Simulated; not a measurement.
# Ba3MgTi2O9, a composed functional: a self-consistent calculation at fixed positions

Program: an electronic-structure code (development build), plane waves with its own PAW datasets. The cell is a known structure type with other elements put in, at an estimated volume. It was generated, and needn't be a real material.

## Input

Lengths are in Å, energies in eV and positions fractional. Keys for the starting density, mixing and convergence are left out.

```yaml
crystal:
  lattice:
    - [5.76508648, 0.0, 0.0]
    - [-2.88254374, 4.99271398, 0.0]
    - [0.0, 0.0, 7.07491463]
  atoms:
    - { symbol: Ba, position: [0.33333, 0.66667, 0.66814] }
    - { symbol: Ba, position: [0.66667, 0.33333, 0.33186] }
    - { symbol: Ba, position: [0.0, 0.0, 0.0] }
    - { symbol: Mg, position: [0.0, 0.0, 0.5] }
    - { symbol: Ti, position: [0.33333, 0.66667, 0.17921] }
    - { symbol: Ti, position: [0.66667, 0.33333, 0.82079] }
    - { symbol: O, position: [0.5, 0.0, 0.0] }
    - { symbol: O, position: [0.0, 0.5, 0.0] }
    - { symbol: O, position: [0.5, 0.5, 0.0] }
    - { symbol: O, position: [0.17061, 0.34122, 0.3257] }
    - { symbol: O, position: [0.65878, 0.82939, 0.3257] }
    - { symbol: O, position: [0.17061, 0.82939, 0.3257] }
    - { symbol: O, position: [0.34122, 0.17061, 0.6743] }
    - { symbol: O, position: [0.82939, 0.65878, 0.6743] }
    - { symbol: O, position: [0.82939, 0.17061, 0.6743] }
kpoints:
  mp_grid: { grid: [4, 4, 3], shift: [0.0, 0.0, 0.5] }
magnetization:
  spin_polarized: false
scf:
  occupations: { method: fermi_dirac, width: 0.0369 }
  lower_state_search: "off"
hamiltonian:
  pseudopotentials: { kind: paw }
  xc: { exchange: b88, correlation: lyp }
basis:
  ecutwfc: 420
```

## Result

- Free energy: -29988.0669 eV per cell, -1999.2045 eV per atom (its zero depends on the PAW datasets)
- Energy extrapolated to zero smearing: -29988.0320 eV per cell
- Valence electrons: 118
- k-points at the start of the run: 9
- Spin: not polarised

Electrons near each atom are the smooth valence density's integral over a sphere (radii in Å: Ba 1.40, Mg 1.40, Ti 1.40, O 0.95). The spheres may overlap, only waves up to 11 Å⁻¹ are summed, and the values aren't ionic charges.

| Atom | Electrons |
|---|---|
| Ba 1 | 7.40 |
| Ba 2 | 7.40 |
| Ba 3 | 7.41 |
| Mg 4 | 9.57 |
| Ti 5 | 11.74 |
| Ti 6 | 11.74 |
| O 7 | 5.63 |
| O 8 | 5.63 |
| O 9 | 5.63 |
| O 10 | 5.66 |
| O 11 | 5.66 |
| O 12 | 5.66 |
| O 13 | 5.66 |
| O 14 | 5.66 |
| O 15 | 5.66 |

Long-wave Fourier components of the smooth valence density, as its integral over the cell times exp(-iG·r), in electrons:

| h k l | d, Å | Re | Im |
|---|---|---|---|
| 0 0 1 | 7.075 | 1.58 | 0.00 |
| 0 1 0 | 4.993 | -1.99 | 0.00 |
| 1 -1 0 | 4.993 | -1.99 | 0.00 |
| 1 0 0 | 4.993 | -1.99 | 0.00 |
| 0 1 1 | 4.079 | 3.14 | 0.00 |
| 0 1 -1 | 4.079 | -25.0 | 0.00 |
| 1 -1 1 | 4.079 | 3.14 | 0.00 |
| 1 -1 -1 | 4.079 | -25.0 | 0.00 |
| 1 0 1 | 4.079 | -25.0 | 0.00 |
| 1 0 -1 | 4.079 | 3.14 | 0.00 |
| 0 0 2 | 3.538 | -5.15 | 0.00 |
| 0 1 2 | 2.886 | 17.2 | 0.00 |
| 0 1 -2 | 2.886 | 2.23 | 0.00 |
| 1 0 2 | 2.886 | 2.23 | 0.00 |

This state isn't known to be the ground state.
